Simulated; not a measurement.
# HoH2, PBE: a self-consistent calculation at fixed positions

Program: an electronic-structure code (development build), plane waves with its own PAW datasets. The cell is a known structure type with other elements put in, at an estimated volume. It was generated, and needn't be a real material.

## Input

Lengths are in Å, energies in eV and positions fractional. Keys for the starting density, mixing and convergence are left out.

```yaml
crystal:
  lattice:
    - [0.0, 2.535708, 2.535708]
    - [2.535708, 0.0, 2.535708]
    - [2.535708, 2.535708, 0.0]
  atoms:
    - { symbol: Ho, position: [0.0, 0.0, 0.0] }
    - { symbol: H, position: [0.25, 0.25, 0.25] }
    - { symbol: H, position: [0.75, 0.75, 0.75] }
kpoints:
  mp_grid: { grid: [6, 6, 6], shift: [0.0, 0.0, 0.0] }
magnetization:
  spin_polarized: false
scf:
  occupations: { method: fermi_dirac }
  lower_state_search: "off"
hamiltonian:
  pseudopotentials: { kind: paw }
  xc: pbe
basis:
  ecutwfc: 420
```

## Result

- Free energy: -11350.4762 eV per cell, -3783.4921 eV per atom (its zero depends on the PAW datasets)
- Energy extrapolated to zero smearing: -11350.1548 eV per cell
- Valence electrons: 23
- k-points at the start of the run: 16
- Spin: not polarised

Electrons near each atom are the smooth valence density's integral over a sphere (radii in Å: Ho 1.40, H 0.66). The spheres may overlap, only waves up to 11 Å⁻¹ are summed, and the values aren't ionic charges.

| Atom | Electrons |
|---|---|
| Ho 1 | 19.04 |
| H 2 | 0.72 |
| H 3 | 0.72 |

Long-wave Fourier components of the smooth valence density, as its integral over the cell times exp(-iG·r), in electrons:

| h k l | d, Å | Re | Im |
|---|---|---|---|
| 0 0 1 | 2.928 | 13.4 | 0.00 |
| 0 1 0 | 2.928 | 13.4 | 0.00 |
| 1 0 0 | 2.928 | 13.4 | 0.00 |
| 1 1 1 | 2.928 | 13.4 | 0.00 |
| 0 1 1 | 2.536 | 10.6 | 0.00 |
| 1 0 1 | 2.536 | 10.6 | 0.00 |
| 1 1 0 | 2.536 | 10.6 | 0.00 |
| 0 1 -1 | 1.793 | 8.98 | 0.00 |
| 1 0 -1 | 1.793 | 8.98 | 0.00 |
| 1 1 2 | 1.793 | 8.98 | 0.00 |
| 1 2 1 | 1.793 | 8.98 | 0.00 |
| 1 -1 0 | 1.793 | 8.98 | 0.00 |
| 2 1 1 | 1.793 | 8.98 | 0.00 |
| 0 1 2 | 1.529 | 6.23 | 0.00 |

This state isn't known to be the ground state.
